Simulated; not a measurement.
# Cl8Pd2Ag4, PBE: a self-consistent calculation at fixed positions

Program: an electronic-structure code (development build), plane waves with its own PAW datasets. The cell is strained, with displaced atoms. It was generated, and needn't be a real material.

## Input

Lengths are in Å, energies in eV and positions fractional. Keys for the starting density, mixing and convergence are left out.

```yaml
crystal:
  lattice:
    - [5.035924, 3.922281, 0.035942]
    - [5.05355, -3.944367, -0.052548]
    - [0.013297, -0.088787, -8.175336]
  atoms:
    - { symbol: Cl, position: [0.756813, 0.76132, 0.004514] }
    - { symbol: Cl, position: [0.73348, 0.702257, 0.499455] }
    - { symbol: Cl, position: [0.221668, 0.221284, 0.021541] }
    - { symbol: Cl, position: [0.269324, 0.242641, 0.489349] }
    - { symbol: Pd, position: [0.996639, 0.020548, 0.009475] }
    - { symbol: Pd, position: [0.504223, 0.523936, 0.504132] }
    - { symbol: Ag, position: [0.945049, 0.56785, 0.773861] }
    - { symbol: Ag, position: [0.51148, 0.978043, 0.220155] }
    - { symbol: Ag, position: [0.00107, 0.49617, 0.242284] }
    - { symbol: Ag, position: [0.459443, 0.017343, 0.762709] }
    - { symbol: Cl, position: [0.816541, 0.185392, 0.778975] }
    - { symbol: Cl, position: [0.687743, 0.290061, 0.301192] }
    - { symbol: Cl, position: [0.167523, 0.833573, 0.17221] }
    - { symbol: Cl, position: [0.308417, 0.677182, 0.702156] }
kpoints:
  mp_grid: { grid: [3, 3, 3], shift: [0.0, 0.5, 0.5] }
magnetization:
  spin_polarized: false
scf:
  occupations: { method: fermi_dirac }
  lower_state_search: "off"
hamiltonian:
  pseudopotentials: { kind: paw }
  xc: pbe
basis:
  ecutwfc: 420
```

## Result

- Free energy: -52947.2661 eV per cell, -3781.9476 eV per atom (its zero depends on the PAW datasets)
- Energy extrapolated to zero smearing: -52947.2642 eV per cell
- Valence electrons: 168
- k-points at the start of the run: 14
- Spin: not polarised

Electrons near each atom are the smooth valence density's integral over a sphere (radii in Å: Cl 1.28, Pd 1.40, Ag 1.40). The spheres may overlap, only waves up to 11 Å⁻¹ are summed, and the values aren't ionic charges.

| Atom | Electrons |
|---|---|
| Cl 1 | 6.26 |
| Cl 2 | 6.43 |
| Cl 3 | 6.36 |
| Cl 4 | 6.15 |
| Pd 5 | 18.00 |
| Pd 6 | 17.63 |
| Ag 7 | 17.92 |
| Ag 8 | 17.93 |
| Ag 9 | 17.87 |
| Ag 10 | 17.84 |
| Cl 11 | 6.25 |
| Cl 12 | 6.22 |
| Cl 13 | 6.75 |
| Cl 14 | 6.35 |

Long-wave Fourier components of the smooth valence density, as its integral over the cell times exp(-iG·r), in electrons:

| h k l | d, Å | Re | Im |
|---|---|---|---|
| 0 0 1 | 8.174 | 8.33 | -1.28 |
| 0 1 0 | 6.216 | 2.57 | 6.42 |
| 1 0 0 | 6.190 | 0.51 | 3.67 |
| 1 1 0 | 5.045 | -33.5 | -8.63 |
| 0 1 1 | 4.995 | 31.8 | -1.84 |
| 1 0 -1 | 4.972 | 34.8 | 1.70 |
| 0 1 -1 | 4.902 | 41.0 | -0.17 |
| 1 0 1 | 4.898 | 33.3 | -2.95 |
| 1 1 1 | 4.299 | -6.96 | 2.19 |
| 1 1 -1 | 4.287 | -6.48 | -0.52 |
| 0 0 2 | 4.087 | -26.3 | -5.50 |
| 1 -1 0 | 3.933 | -20.4 | -9.83 |
| 1 -1 -1 | 3.575 | -11.7 | -3.27 |
| 1 -1 1 | 3.514 | 0.87 | 1.96 |

This state isn't known to be the ground state.
